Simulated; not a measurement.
# Ho5Te5, revPBE: a self-consistent calculation at fixed positions

Program: an electronic-structure code (development build), plane waves with its own PAW datasets. The cell is a slab in vacuum. It was generated, and needn't be a real material.

## Input

Lengths are in Å, energies in eV and positions fractional. Keys for the starting density, mixing and convergence are left out.

```yaml
crystal:
  lattice:
    - [4.503891, 0.0, 0.0]
    - [2.269674, -3.877156, 0.0]
    - [0.0, 0.0, 34.06845715]
  atoms:
    - { symbol: Ho, position: [0.219636, 0.221793, 0.2954196] }
    - { symbol: Ho, position: [0.515722, 0.647058, 0.42584922] }
    - { symbol: Ho, position: [0.992555, 0.888514, 0.51660115] }
    - { symbol: Ho, position: [0.288834, 0.225329, 0.63643501] }
    - { symbol: Ho, position: [0.529751, 0.56958, 0.75050235] }
    - { symbol: Te, position: [0.561514, 0.577521, 0.24949765] }
    - { symbol: Te, position: [0.954618, 0.877173, 0.36437123] }
    - { symbol: Te, position: [0.200684, 0.245973, 0.46675083] }
    - { symbol: Te, position: [0.60852, 0.536932, 0.5900062] }
    - { symbol: Te, position: [0.836483, 0.858978, 0.69076878] }
kpoints:
  mp_grid: { grid: [5, 5, 1], shift: [0.5, 0.0, 0.0] }
magnetization:
  spin_polarized: false
scf:
  occupations: { method: fermi_dirac, width: 0.0488 }
  lower_state_search: "off"
hamiltonian:
  pseudopotentials: { kind: paw }
  xc: revpbe
efield:
  axis: 3
  dipole_correction: true
basis:
  ecutwfc: 420
```

## Result

- Free energy: -91567.0192 eV per cell, -9156.7019 eV per atom (its zero depends on the PAW datasets)
- Energy extrapolated to zero smearing: -91566.2669 eV per cell
- Valence electrons: 185
- k-points at the start of the run: 13
- Spin: not polarised

Electrons near each atom are the smooth valence density's integral over a sphere (radii in Å: Ho 1.40, Te 1.40). The spheres may overlap, only waves up to 11 Å⁻¹ are summed, and the values aren't ionic charges.

| Atom | Electrons |
|---|---|
| Ho 1 | 18.83 |
| Ho 2 | 19.01 |
| Ho 3 | 18.94 |
| Ho 4 | 18.99 |
| Ho 5 | 18.85 |
| Te 6 | 14.16 |
| Te 7 | 14.14 |
| Te 8 | 14.40 |
| Te 9 | 14.23 |
| Te 10 | 14.25 |

Long-wave Fourier components of the smooth valence density, as its integral over the cell times exp(-iG·r), in electrons:

| h k l | d, Å | Re | Im |
|---|---|---|---|
| 0 0 1 | 34.069 | -104 | 1.57 |
| 0 0 2 | 17.034 | -16.8 | 0.08 |
| 0 0 3 | 11.356 | 25.3 | -3.33 |
| 0 0 4 | 8.517 | 23.3 | 9.06 |
| 0 0 5 | 6.814 | -14.7 | -18.8 |
| 0 0 6 | 5.678 | -19.2 | 22.9 |
| 0 0 7 | 4.867 | 4.58 | -9.88 |
| 0 0 8 | 4.259 | 24.0 | -10.5 |
| 1 1 0 | 3.902 | 7.50 | -17.1 |
| 1 0 0 | 3.887 | -15.2 | -11.8 |
| 0 1 0 | 3.877 | -11.9 | 11.8 |
| 1 1 1 | 3.877 | -13.8 | 6.05 |
| 1 1 -1 | 3.877 | 9.65 | -0.25 |
| 1 0 1 | 3.862 | -19.3 | 1.05 |

This state isn't known to be the ground state.
